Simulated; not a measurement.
# Li3Fe2Si2O8, a composed functional: a self-consistent calculation at fixed positions

Program: an electronic-structure code (development build), plane waves with its own PAW datasets. The cell is a crystal's, with a point defect. It was generated, and needn't be a real material.

## Input

Lengths are in Å, energies in eV and positions fractional. Keys for the starting density, mixing and convergence are left out.

```yaml
crystal:
  lattice:
    - [6.125949, -0.026942, 0.061707]
    - [-0.022967, 5.099474, 0.076332]
    - [0.048874, 0.070922, 4.813222]
  atoms:
    - { symbol: Li, position: [0.245256, 0.312787, 0.997438] }
    - { symbol: Li, position: [0.239416, 0.684646, 0.518303] }
    - { symbol: Li, position: [0.756813, 0.326737, 0.022408] }
    - { symbol: Fe, position: [0.520927, 0.82036, 0.993408] }
    - { symbol: Fe, position: [0.022771, 0.189288, 0.511171] }
    - { symbol: Si, position: [0.978674, 0.830064, 0.006101] }
    - { symbol: Si, position: [0.504313, 0.154436, 0.518264] }
    - { symbol: O, position: [0.229222, 0.674166, 0.894945] }
    - { symbol: O, position: [0.288852, 0.329672, 0.395955] }
    - { symbol: O, position: [0.793778, 0.681686, 0.925942] }
    - { symbol: O, position: [0.718782, 0.318326, 0.409653] }
    - { symbol: O, position: [0.00202, 0.120838, 0.918071] }
    - { symbol: O, position: [0.50343, 0.871716, 0.397973] }
    - { symbol: O, position: [0.501526, 0.167509, 0.832704] }
    - { symbol: O, position: [0.997899, 0.846191, 0.336487] }
kpoints:
  mp_grid: { grid: [3, 4, 4], shift: [0.5, 0.0, 0.0] }
magnetization:
  spin_polarized: false
scf:
  occupations: { method: cold, width: 0.2891 }
  lower_state_search: "off"
hamiltonian:
  pseudopotentials: { kind: paw }
  xc:
    exchange: { pbe: { weight: 1.0, kappa: 0.564, mu: 0.1601 } }
    correlation: pbe
basis:
  ecutwfc: 420
```

## Result

- Free energy: -15270.2753 eV per cell, -1018.0184 eV per atom (its zero depends on the PAW datasets)
- Energy extrapolated to zero smearing: -15270.2933 eV per cell
- Valence electrons: 97
- k-points at the start of the run: 26
- Spin: not polarised

Electrons near each atom are the smooth valence density's integral over a sphere (radii in Å: Li 1.40, Fe 1.40, Si 1.40, O 0.95). The spheres may overlap, only waves up to 11 Å⁻¹ are summed, and the values aren't ionic charges.

| Atom | Electrons |
|---|---|
| Li 1 | 4.18 |
| Li 2 | 4.17 |
| Li 3 | 4.05 |
| Fe 4 | 16.14 |
| Fe 5 | 16.04 |
| Si 6 | 8.41 |
| Si 7 | 7.92 |
| O 8 | 5.72 |
| O 9 | 5.81 |
| O 10 | 6.02 |
| O 11 | 5.78 |
| O 12 | 5.92 |
| O 13 | 5.82 |
| O 14 | 5.93 |
| O 15 | 5.80 |

Long-wave Fourier components of the smooth valence density, as its integral over the cell times exp(-iG·r), in electrons:

| h k l | d, Å | Re | Im |
|---|---|---|---|
| 1 0 0 | 6.125 | 0.11 | -2.12 |
| 0 1 0 | 5.098 | 14.5 | -2.26 |
| 0 0 1 | 4.811 | 2.76 | 0.65 |
| 1 -1 0 | 3.936 | 1.07 | 16.5 |
| 1 1 0 | 3.900 | -1.66 | -13.5 |
| 1 0 1 | 3.821 | -13.5 | 4.76 |
| 1 0 -1 | 3.746 | -16.2 | 6.34 |
| 0 1 1 | 3.552 | 1.20 | 24.1 |
| 0 1 -1 | 3.448 | -1.50 | 23.2 |
| 1 1 1 | 3.084 | -8.71 | -0.64 |
| 2 0 0 | 3.062 | 19.8 | -4.86 |
| 1 -1 -1 | 3.061 | -3.09 | 2.52 |
| 1 -1 1 | 3.032 | -4.92 | -1.92 |
| 1 1 -1 | 2.978 | -9.28 | 1.04 |

This state isn't known to be the ground state.
